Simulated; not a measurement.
# SnLiMgPd, PBE: a self-consistent calculation at fixed positions

Program: an electronic-structure code (development build), plane waves with its own PAW datasets. The cell is strained, with displaced atoms. It was generated, and needn't be a real material.

## Input

Lengths are in Å, energies in eV and positions fractional. Keys for the starting density, mixing and convergence are left out.

```yaml
crystal:
  lattice:
    - [-0.074856, 3.01774, 3.042611]
    - [3.195039, -0.108727, 3.076482]
    - [3.123761, 2.980333, -0.037449]
  atoms:
    - { symbol: Sn, position: [0.922676, 0.987088, 0.095205] }
    - { symbol: Li, position: [0.792832, 0.732631, 0.694563] }
    - { symbol: Mg, position: [0.48738, 0.530742, 0.445148] }
    - { symbol: Pd, position: [0.261388, 0.285278, 0.259973] }
kpoints:
  mp_grid: { grid: [5, 5, 5], shift: [0.0, 0.5, 0.5] }
magnetization:
  spin_polarized: false
scf:
  occupations: { method: fermi_dirac }
  lower_state_search: "off"
hamiltonian:
  pseudopotentials: { kind: paw }
  xc: pbe
basis:
  ecutwfc: 420
```

## Result

- Free energy: -15125.8407 eV per cell, -3781.4602 eV per atom (its zero depends on the PAW datasets)
- Energy extrapolated to zero smearing: -15125.8256 eV per cell
- Valence electrons: 45
- k-points at the start of the run: 63
- Spin: not polarised

Electrons near each atom are the smooth valence density's integral over a sphere (radii in Å: Sn 1.40, Li 1.40, Mg 1.40, Pd 1.40). The spheres may overlap, only waves up to 11 Å⁻¹ are summed, and the values aren't ionic charges.

| Atom | Electrons |
|---|---|
| Sn 1 | 12.64 |
| Li 2 | 3.38 |
| Mg 3 | 9.41 |
| Pd 4 | 17.64 |

Long-wave Fourier components of the smooth valence density, as the integral over the cell of the density times exp(-iG·r), in electrons:

| h k l | d, Å | Re | Im |
|---|---|---|---|
| 0 1 0 | 3.671 | -1.27 | -8.71 |
| 1 0 0 | 3.615 | 0.28 | -7.44 |
| 0 0 1 | 3.562 | -1.05 | -19.1 |
| 1 1 1 | 3.503 | 6.82 | 8.13 |
| 0 1 1 | 3.194 | 1.22 | -0.59 |
| 1 1 0 | 3.078 | 0.90 | 7.46 |
| 1 0 1 | 3.050 | 1.14 | 3.47 |
| 1 -1 0 | 2.259 | 21.5 | 4.73 |
| 1 0 -1 | 2.218 | 18.4 | 2.64 |
| 1 2 1 | 2.214 | 20.5 | -3.63 |
| 0 1 -1 | 2.192 | 19.5 | -1.15 |
| 1 1 2 | 2.156 | 18.4 | -2.65 |
| 2 1 1 | 2.142 | 19.6 | 0.81 |
| 0 2 1 | 1.940 | 3.07 | 3.01 |

This state isn't known to be the ground state.
